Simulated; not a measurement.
# Sb4Ag2Ce2, PBE: a self-consistent calculation at fixed positions

Program: an electronic-structure code (development build), plane waves with its own PAW datasets. The cell is strained, with displaced atoms. It was generated, and needn't be a real material.

## Input

Lengths are in Å, energies in eV and positions fractional. Keys for the starting density, mixing and convergence are left out.

```yaml
crystal:
  lattice:
    - [4.348612, 0.115677, -0.080678]
    - [0.115677, 4.387598, 0.008621]
    - [-0.198214, 0.021181, 10.96111]
  atoms:
    - { symbol: Sb, position: [0.753316, 0.290183, 0.989586] }
    - { symbol: Sb, position: [0.204535, 0.786945, 0.053495] }
    - { symbol: Ag, position: [0.861083, 0.359851, 0.49494] }
    - { symbol: Ag, position: [0.309588, 0.75494, 0.486706] }
    - { symbol: Sb, position: [0.230231, 0.180255, 0.705813] }
    - { symbol: Sb, position: [0.792499, 0.721588, 0.30197] }
    - { symbol: Ce, position: [0.288272, 0.31727, 0.220036] }
    - { symbol: Ce, position: [0.74606, 0.792224, 0.751861] }
kpoints:
  mp_grid: { grid: [4, 4, 2], shift: [0.0, 0.0, 0.5] }
magnetization:
  spin_polarized: true
scf:
  occupations: { method: fermi_dirac }
hamiltonian:
  pseudopotentials: { kind: paw }
  xc: pbe
basis:
  ecutwfc: 420
```

## Result

- Free energy: -54272.5908 eV per cell, -6784.0739 eV per atom (its zero depends on the PAW datasets)
- Energy extrapolated to zero smearing: -54272.3915 eV per cell
- Valence electrons: 122
- k-points at the start of the run: 16
- Spin: collinear
- Total spin moment of the cell: about 1.3 μB

Electrons near each atom are the smooth valence density's integral over a sphere (radii in Å: Sb 1.40, Ag 1.40, Ce 1.40). The spheres may overlap, only waves up to 11 Å⁻¹ are summed, and the values aren't ionic charges. The spin moments are the program's own, from other spheres that don't overlap.

| Atom | Electrons | Spin moment, μB |
|---|---|---|
| Sb 1 | 13.09 | 0.01 |
| Sb 2 | 13.23 | 0.00 |
| Ag 3 | 18.09 | 0.00 |
| Ag 4 | 18.01 | 0.00 |
| Sb 5 | 13.30 | -0.01 |
| Sb 6 | 13.27 | -0.01 |
| Ce 7 | 9.52 | 0.45 |
| Ce 8 | 9.41 | 0.75 |

Long-wave Fourier components of the smooth valence density, as its integral over the cell times exp(-iG·r), in electrons:

| h k l | d, Å | Re | Im |
|---|---|---|---|
| 0 0 1 | 10.955 | -15.2 | -5.50 |
| 0 0 2 | 5.478 | 17.7 | -4.39 |
| 0 1 0 | 4.383 | -7.90 | 4.83 |
| 1 0 0 | 4.342 | 10.2 | -2.28 |
| 1 0 -1 | 4.088 | -4.80 | 2.69 |
| 0 1 1 | 4.077 | 19.8 | 4.50 |
| 0 1 -1 | 4.062 | -4.63 | -16.0 |
| 1 0 1 | 3.986 | -0.35 | 0.96 |
| 0 0 3 | 3.652 | 0.12 | -13.8 |
| 1 0 -2 | 3.465 | 23.5 | 0.97 |
| 0 1 2 | 3.431 | -17.6 | -4.31 |
| 0 1 -2 | 3.413 | -3.45 | 4.85 |
| 1 0 2 | 3.343 | -14.1 | -0.04 |
| 1 1 0 | 3.170 | 6.84 | -19.9 |

This state isn't known to be the ground state. An open f shell has many self-consistent states, and a run often ends in a higher one.
